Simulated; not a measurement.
# Si2Br2Sr, PBE: a self-consistent calculation at fixed positions

Program: an electronic-structure code (development build), plane waves with its own PAW datasets. The cell is a known structure type with other elements put in, then strained and with its atoms displaced. It was generated, and needn't be a real material.

## Input

Lengths are in Å, energies in eV and positions fractional. Keys for the starting density, mixing and convergence are left out.

```yaml
crystal:
  lattice:
    - [-0.034166, 4.830348, -0.138076]
    - [4.839582, -0.034166, 0.035339]
    - [2.360431, 2.563278, -5.803108]
  atoms:
    - { symbol: Si, position: [0.401362, 0.374192, 0.220367] }
    - { symbol: Si, position: [0.617841, 0.595566, 0.786629] }
    - { symbol: Br, position: [0.766801, 0.208256, 0.528624] }
    - { symbol: Br, position: [0.256178, 0.751666, 0.48815] }
    - { symbol: Sr, position: [0.002449, 0.008235, 0.995154] }
kpoints:
  mp_grid: { grid: [4, 4, 3], shift: [0.5, 0.0, 0.0] }
magnetization:
  spin_polarized: false
scf:
  occupations: { method: fermi_dirac }
  lower_state_search: "off"
hamiltonian:
  pseudopotentials: { kind: paw }
  xc: pbe
basis:
  ecutwfc: 420
```

## Result

- Free energy: -10382.3234 eV per cell, -2076.4647 eV per atom (its zero depends on the PAW datasets)
- Energy extrapolated to zero smearing: -10382.2712 eV per cell
- Valence electrons: 32
- k-points at the start of the run: 24
- Spin: not polarised

Electrons near each atom are the smooth valence density's integral over a sphere (radii in Å: Si 1.40, Br 1.40, Sr 1.40). The spheres may overlap, only waves up to 11 Å⁻¹ are summed, and the values aren't ionic charges.

| Atom | Electrons |
|---|---|
| Si 1 | 2.91 |
| Si 2 | 2.92 |
| Br 3 | 6.06 |
| Br 4 | 6.06 |
| Sr 5 | 7.92 |

Long-wave Fourier components of the smooth valence density, as its integral over the cell times exp(-iG·r), in electrons:

| h k l | d, Å | Re | Im |
|---|---|---|---|
| 0 0 1 | 5.744 | -1.98 | 0.78 |
| 1 0 1 | 4.541 | 1.57 | 0.59 |
| 0 1 0 | 4.482 | 4.33 | -0.52 |
| 0 1 1 | 4.437 | 2.90 | -0.41 |
| 1 0 0 | 4.360 | 3.31 | 0.08 |
| 1 -1 0 | 3.440 | 1.15 | 1.14 |
| 1 1 1 | 3.393 | 0.92 | -0.16 |
| 1 0 2 | 3.086 | 7.27 | -0.17 |
| 0 1 -1 | 3.024 | 3.96 | -0.56 |
| 1 -1 1 | 3.019 | 10.4 | -1.14 |
| 0 1 2 | 2.983 | 4.62 | 0.08 |
| 1 1 2 | 2.961 | 10.4 | -0.31 |
| 1 0 -1 | 2.919 | 5.70 | -0.26 |
| 1 -1 -1 | 2.887 | 10.0 | -0.80 |

This state isn't known to be the ground state.
